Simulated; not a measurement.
# Mn2As2, PBE +U: a self-consistent calculation at fixed positions

Program: an electronic-structure code (development build), plane waves with its own PAW datasets. The cell is a known structure type with other elements put in, at an estimated volume. It was generated, and needn't be a real material.

## Input

Lengths are in Å, energies in eV and positions fractional. Keys for the starting density, mixing and convergence are left out.

```yaml
crystal:
  lattice:
    - [2.86951992, 2.86951992, 0.0]
    - [-2.86951992, 2.86951992, 0.0]
    - [0.0, 0.0, 5.73903985]
  atoms:
    - { symbol: Mn, position: [0.0, 0.0, 0.0], spin: 4.0 }
    - { symbol: Mn, position: [0.5, 0.5, 0.5], spin: 4.0 }
    - { symbol: As, position: [0.5, 0.0, 0.25] }
    - { symbol: As, position: [0.0, 0.5, 0.75] }
kpoints:
  mp_grid: { grid: [5, 5, 3], shift: [0.5, 0.5, 0.5] }
magnetization:
  spin_polarized: true
scf:
  occupations: { method: fermi_dirac, width: 0.0209 }
hamiltonian:
  pseudopotentials: { kind: paw }
  xc: pbe
  hubbard:
    projectors: all-electron-ortho-atomic
    sites: [{ species: Mn, l: d, u_eff: 4.43 }]
basis:
  ecutwfc: 420
```

## Result

- Free energy: -17506.3969 eV per cell, -4376.5992 eV per atom (its zero depends on the PAW datasets)
- Energy extrapolated to zero smearing: -17506.3959 eV per cell
- Valence electrons: 60
- k-points at the start of the run: 12
- Spin: collinear
- Total spin moment of the cell: about 8.0 μB

Electrons near each atom are the smooth valence density's integral over a sphere (radii in Å: Mn 1.40, As 1.40). The spheres may overlap, only waves up to 11 Å⁻¹ are summed, and the values aren't ionic charges. The spin moments are the program's own, from other spheres that don't overlap.

| Atom | Electrons | Spin moment, μB |
|---|---|---|
| Mn 1 | 14.11 | 4.15 |
| Mn 2 | 14.11 | 4.15 |
| As 3 | 14.21 | -0.34 |
| As 4 | 14.21 | -0.34 |

Long-wave Fourier components of the smooth valence density, as its integral over the cell times exp(-iG·r), in electrons:

| h k l | d, Å | Re | Im |
|---|---|---|---|
| 0 1 1 | 3.313 | 21.7 | -21.5 |
| 0 1 -1 | 3.313 | 21.7 | 21.5 |
| 1 0 1 | 3.313 | 21.7 | 21.5 |
| 1 0 -1 | 3.313 | 21.7 | -21.5 |
| 0 0 2 | 2.869 | 0.49 | 0.00 |
| 1 1 0 | 2.869 | 0.48 | 0.00 |
| 1 -1 0 | 2.869 | 0.48 | 0.00 |
| 1 1 2 | 2.029 | 29.7 | 0.00 |
| 1 1 -2 | 2.029 | 29.7 | 0.00 |
| 1 -1 2 | 2.029 | 29.7 | 0.00 |
| 1 -1 -2 | 2.029 | 29.7 | 0.00 |
| 0 2 0 | 2.029 | 29.8 | 0.00 |
| 2 0 0 | 2.029 | 29.8 | 0.00 |
| 0 1 3 | 1.730 | 12.8 | 12.1 |

This state isn't known to be the ground state.
